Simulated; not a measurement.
# Th2Ir10, PBE: a self-consistent calculation at fixed positions

Program: an electronic-structure code (development build), plane waves with its own PAW datasets. The cell is a known structure type with other elements put in, at an estimated volume. It was generated, and needn't be a real material.

## Input

Lengths are in Å, energies in eV and positions fractional. Keys for the starting density, mixing and convergence are left out.

```yaml
crystal:
  lattice:
    - [5.24551286, 0.0, 0.0]
    - [-5.24551385, 9.08550151, 0.0]
    - [0.0, 0.0, 4.30687643]
  atoms:
    - { symbol: Th, position: [0.0, 0.0, 0.0] }
    - { symbol: Th, position: [0.0, 0.5, 0.0] }
    - { symbol: Ir, position: [0.5, 0.0, 0.5] }
    - { symbol: Ir, position: [0.5, 0.5, 0.5] }
    - { symbol: Ir, position: [0.5, 0.25, 0.5] }
    - { symbol: Ir, position: [0.5, 0.75, 0.5] }
    - { symbol: Ir, position: [0.0, 0.25, 0.5] }
    - { symbol: Ir, position: [0.0, 0.75, 0.5] }
    - { symbol: Ir, position: [0.3333, 0.33335, 0.0] }
    - { symbol: Ir, position: [0.3333, 0.83335, 0.0] }
    - { symbol: Ir, position: [0.6666, 0.16665, 0.0] }
    - { symbol: Ir, position: [0.6666, 0.66665, 0.0] }
kpoints:
  mp_grid: { grid: [4, 2, 4], shift: [0.0, 0.0, 0.0] }
magnetization:
  spin_polarized: false
scf:
  occupations: { method: gaussian, width: 0.265 }
hamiltonian:
  pseudopotentials: { kind: paw }
  xc: pbe
basis:
  ecutwfc: 420
```

## Result

- Free energy: -145825.3186 eV per cell, -12152.1099 eV per atom (its zero depends on the PAW datasets)
- Energy extrapolated to zero smearing: -145825.1177 eV per cell
- Valence electrons: 194
- k-points at the start of the run: 15
- Spin: not polarised

Electrons near each atom are the smooth valence density's integral over a sphere (radii in Å: Th 1.40, Ir 1.40). The spheres may overlap, only waves up to 11 Å⁻¹ are summed, and the values aren't ionic charges.

| Atom | Electrons |
|---|---|
| Th 1 | 8.61 |
| Th 2 | 8.61 |
| Ir 3 | 16.29 |
| Ir 4 | 16.29 |
| Ir 5 | 16.28 |
| Ir 6 | 16.28 |
| Ir 7 | 16.28 |
| Ir 8 | 16.28 |
| Ir 9 | 16.28 |
| Ir 10 | 16.28 |
| Ir 11 | 16.28 |
| Ir 12 | 16.28 |

Long-wave Fourier components of the smooth valence density, as its integral over the cell times exp(-iG·r), in electrons:

| h k l | d, Å | Re | Im |
|---|---|---|---|
| 0 2 0 | 4.543 | -39.0 | 0.00 |
| 1 -2 0 | 4.543 | -39.0 | -0.01 |
| 1 0 0 | 4.543 | -39.0 | -0.01 |
| 0 0 1 | 4.307 | -12.2 | 0.00 |
| 0 2 1 | 3.126 | 8.21 | 0.00 |
| 0 2 -1 | 3.126 | 8.21 | 0.00 |
| 1 0 1 | 3.126 | 8.20 | -0.01 |
| 1 0 -1 | 3.126 | 8.20 | -0.01 |
| 1 -2 1 | 3.126 | 8.20 | -0.01 |
| 1 -2 -1 | 3.126 | 8.20 | -0.01 |
| 1 2 0 | 2.623 | 22.2 | 0.01 |
| 1 -4 0 | 2.623 | 22.2 | 0.01 |
| 2 -2 0 | 2.623 | 22.2 | 0.02 |
| 0 4 0 | 2.271 | 31.3 | 0.00 |

This state isn't known to be the ground state.
